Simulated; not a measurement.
# CrCaF6, PBE with spin-orbit coupling: a self-consistent calculation at fixed positions

Program: an electronic-structure code (development build), plane waves with its own PAW datasets. The cell is strained, with displaced atoms. It was generated, and needn't be a real material.

## Input

Lengths are in Å, energies in eV and positions fractional. Keys for the starting density, mixing and convergence are left out.

```yaml
crystal:
  lattice:
    - [2.634266, 4.507972, 0.033365]
    - [-2.585746, 4.479959, 0.039109]
    - [-0.021252, -2.958982, 4.668567]
  atoms:
    - { symbol: Cr, position: [0.082884, 0.965249, 0.982235], spin: 3, spin_axis: [-0.00384, -0.53534, 0.84463] }
    - { symbol: Ca, position: [0.512696, 0.500036, 0.512991] }
    - { symbol: F, position: [0.245213, 0.582846, 0.759921] }
    - { symbol: F, position: [0.972166, 0.260203, 0.827714] }
    - { symbol: F, position: [0.592474, 0.953383, 0.773155] }
    - { symbol: F, position: [0.769389, 0.346233, 0.193239] }
    - { symbol: F, position: [0.066636, 0.745552, 0.228543] }
    - { symbol: F, position: [0.38692, 0.047944, 0.19744] }
kpoints:
  mp_grid: { grid: [4, 4, 4], shift: [0.0, 0.0, 0.5] }
magnetization:
  noncollinear: true
  spin_orbit: true
scf:
  occupations: { method: gaussian, width: 0.0397 }
hamiltonian:
  pseudopotentials: { kind: paw_fr }
  xc: pbe
basis:
  ecutwfc: 420
```

## Result

- Free energy: -10049.9537 eV per cell, -1256.2442 eV per atom (its zero depends on the PAW datasets)
- Energy extrapolated to zero smearing: -10049.9537 eV per cell
- Valence electrons: 66
- k-points at the start of the run: 64
- Spin: spinor wavefunctions
- Total spin moment of the cell: about (0.8, 0.6, 1.7) μB

Electrons near each atom are the smooth valence density's integral over a sphere (radii in Å: Cr 1.40, Ca 1.40, F 0.96). The spheres may overlap, only waves up to 11 Å⁻¹ are summed, and the values aren't ionic charges. The spin moments are the program's own, under a smooth weight round each atom that overlaps its neighbours', so an atom can show some of a neighbour's spin and they needn't add up to the total.

| Atom | Electrons | Spin moment (x, y, z), μB |
|---|---|---|
| Cr 1 | 14.92 | 0.75, 0.54, 1.50 |
| Ca 2 | 8.56 | 0.00, 0.00, 0.00 |
| F 3 | 6.72 | 0.07, 0.05, 0.13 |
| F 4 | 6.71 | 0.09, 0.06, 0.18 |
| F 5 | 6.66 | 0.00, 0.00, 0.01 |
| F 6 | 6.65 | 0.00, 0.00, 0.00 |
| F 7 | 6.65 | 0.02, 0.01, 0.04 |
| F 8 | 6.81 | 0.13, 0.10, 0.26 |

Long-wave Fourier components of the smooth valence density, as its integral over the cell times exp(-iG·r), in electrons:

| h k l | d, Å | Re | Im |
|---|---|---|---|
| 0 0 1 | 4.692 | 13.3 | 1.82 |
| 1 0 0 | 4.324 | 5.28 | -6.86 |
| 0 1 0 | 4.292 | 5.93 | 0.34 |
| 1 1 -1 | 4.261 | 4.81 | -4.19 |
| 1 1 0 | 3.815 | 15.5 | -3.38 |
| 1 0 -1 | 3.802 | 15.2 | -3.36 |
| 0 1 -1 | 3.770 | 17.4 | -0.57 |
| 1 0 1 | 2.788 | 15.6 | -4.71 |
| 0 1 1 | 2.784 | 14.6 | -2.57 |
| 1 1 -2 | 2.749 | 12.5 | -6.58 |
| 2 1 -1 | 2.610 | -7.29 | -6.76 |
| 1 -1 0 | 2.610 | -5.22 | -4.10 |
| 1 2 -1 | 2.586 | 2.80 | -2.47 |
| 1 1 1 | 2.403 | 1.19 | -6.43 |

This state isn't known to be the ground state.
